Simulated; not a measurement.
# F6Rh2, PBE with spin-orbit coupling: a self-consistent calculation at fixed positions

Program: an electronic-structure code (development build), plane waves with its own PAW datasets. The cell is strained, with displaced atoms. It was generated, and needn't be a real material.

## Input

Lengths are in Å, energies in eV and positions fractional. Keys for the starting density, mixing and convergence are left out.

```yaml
crystal:
  lattice:
    - [2.265553, -1.576159, -3.957117]
    - [-0.065063, 2.657969, -3.972939]
    - [3.220807, 1.531364, 4.012693]
  atoms:
    - { symbol: F, position: [0.934466, 0.60226, 0.799325] }
    - { symbol: F, position: [0.23144, 0.934689, 0.749101] }
    - { symbol: F, position: [0.567978, 0.306754, 0.742475] }
    - { symbol: F, position: [0.052868, 0.487887, 0.272909] }
    - { symbol: F, position: [0.715006, 0.132621, 0.267067] }
    - { symbol: F, position: [0.475098, 0.687716, 0.23528] }
    - { symbol: Rh, position: [0.055526, 0.987119, 0.993], spin: 1, spin_axis: [0.59995, 0.28525, 0.74746] }
    - { symbol: Rh, position: [0.485868, 0.566361, 0.557015], spin: 1, spin_axis: [0.59995, 0.28525, 0.74746] }
kpoints:
  mp_grid: { grid: [5, 5, 4], shift: [0.0, 0.5, 0.0] }
magnetization:
  noncollinear: true
  spin_orbit: true
scf:
  occupations: { method: fermi_dirac }
hamiltonian:
  pseudopotentials: { kind: paw_fr }
  xc: pbe
basis:
  ecutwfc: 420
```

## Result

- Free energy: -17650.8517 eV per cell, -2206.3565 eV per atom (its zero depends on the PAW datasets)
- Energy extrapolated to zero smearing: -17650.8256 eV per cell
- Valence electrons: 76
- k-points at the start of the run: 100
- Spin: spinor wavefunctions, with every site's spin moment under 0.01 μB

Electrons near each atom are the smooth valence density's integral over a sphere (radii in Å: F 0.96, Rh 1.40). The spheres may overlap, only waves up to 11 Å⁻¹ are summed, and the values aren't ionic charges.

| Atom | Electrons |
|---|---|
| F 1 | 6.73 |
| F 2 | 7.07 |
| F 3 | 6.81 |
| F 4 | 6.64 |
| F 5 | 6.68 |
| F 6 | 6.66 |
| Rh 7 | 16.76 |
| Rh 8 | 17.48 |

Long-wave Fourier components of the smooth valence density, as the integral over the cell of the density times exp(-iG·r), in electrons:

| h k l | d, Å | Re | Im |
|---|---|---|---|
| 0 0 1 | 4.585 | 1.45 | 4.90 |
| 1 0 0 | 4.062 | -1.57 | -3.45 |
| 1 1 -1 | 3.977 | -2.71 | -6.09 |
| 0 1 0 | 3.922 | -4.66 | 7.04 |
| 0 1 -1 | 3.635 | 22.3 | -0.79 |
| 1 1 0 | 3.548 | 24.6 | -5.12 |
| 1 0 -1 | 3.508 | 18.0 | -1.27 |
| 1 0 1 | 2.721 | 22.7 | -3.56 |
| 1 1 -2 | 2.653 | 17.2 | 3.54 |
| 0 1 1 | 2.587 | 15.1 | -0.85 |
| 1 -1 0 | 2.413 | 3.97 | -3.91 |
| 2 1 -1 | 2.411 | 1.65 | -3.36 |
| 1 2 -1 | 2.389 | 2.19 | -2.36 |
| 0 1 -2 | 2.348 | 4.26 | -0.53 |

This state isn't known to be the ground state.
